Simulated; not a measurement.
# Hg2Se2B6, a composed functional: a self-consistent calculation at fixed positions

Program: an electronic-structure code (development build), plane waves with its own PAW datasets. The cell is a known structure type with other elements put in, then strained and with its atoms displaced. It was generated, and needn't be a real material.

## Input

Lengths are in Å, energies in eV and positions fractional. Keys for the starting density, mixing and convergence are left out.

```yaml
crystal:
  lattice:
    - [4.360606, 0.20741, 0.11934]
    - [0.251688, 5.11624, -0.085513]
    - [-1.646211, -0.184872, 5.800528]
  atoms:
    - { symbol: Hg, position: [0.642242, 0.244611, 0.303941] }
    - { symbol: Hg, position: [0.359269, 0.749619, 0.69439] }
    - { symbol: Se, position: [0.079885, 0.752029, 0.15903] }
    - { symbol: Se, position: [0.917773, 0.245717, 0.840376] }
    - { symbol: B, position: [0.706755, 0.750613, 0.12639] }
    - { symbol: B, position: [0.301132, 0.245168, 0.876316] }
    - { symbol: B, position: [0.198007, 0.509456, 0.337894] }
    - { symbol: B, position: [0.794167, 0.010043, 0.659239] }
    - { symbol: B, position: [0.798932, 0.487197, 0.66032] }
    - { symbol: B, position: [0.199569, 0.984238, 0.335101] }
kpoints:
  mp_grid: { grid: [4, 4, 3], shift: [0.5, 0.5, 0.0] }
magnetization:
  spin_polarized: false
scf:
  occupations: { method: fermi_dirac, width: 0.0768 }
  lower_state_search: "off"
hamiltonian:
  pseudopotentials: { kind: paw }
  xc: { exchange: r2scan, correlation: pbesol }
basis:
  ecutwfc: 500
```

## Result

- Free energy: -39565.9718 eV per cell, -3956.5972 eV per atom (its zero depends on the PAW datasets)
- Energy extrapolated to zero smearing: -39565.9202 eV per cell
- Valence electrons: 90
- k-points at the start of the run: 24
- Spin: not polarised

Electrons near each atom are the smooth valence density's integral over a sphere (radii in Å: Hg 1.40, Se 1.40, B 1.15). The spheres may overlap, only waves up to 11 Å⁻¹ are summed, and the values aren't ionic charges.

| Atom | Electrons |
|---|---|
| Hg 1 | 18.75 |
| Hg 2 | 18.75 |
| Se 3 | 16.87 |
| Se 4 | 16.76 |
| B 5 | 3.33 |
| B 6 | 3.17 |
| B 7 | 3.19 |
| B 8 | 3.26 |
| B 9 | 3.19 |
| B 10 | 3.39 |

Long-wave Fourier components of the smooth valence density, as its integral over the cell times exp(-iG·r), in electrons:

| h k l | d, Å | Re | Im |
|---|---|---|---|
| 0 0 1 | 5.840 | 1.86 | -0.13 |
| 0 1 0 | 5.096 | 1.12 | 0.05 |
| 1 0 0 | 4.216 | 4.00 | 0.32 |
| 0 1 -1 | 3.913 | 4.07 | 0.21 |
| 1 0 -1 | 3.898 | 7.90 | 0.35 |
| 0 1 1 | 3.770 | -3.69 | -0.47 |
| 1 1 0 | 3.391 | 30.0 | 0.50 |
| 1 1 -1 | 3.262 | -35.1 | -0.31 |
| 1 -1 0 | 3.122 | -28.3 | 0.36 |
| 1 0 1 | 3.081 | 21.1 | -0.15 |
| 1 -1 -1 | 2.953 | 32.9 | -0.65 |
| 0 0 2 | 2.920 | -30.0 | -0.29 |
| 1 0 -2 | 2.732 | 17.3 | -0.27 |
| 1 1 1 | 2.686 | 26.0 | 0.45 |

This state isn't known to be the ground state.
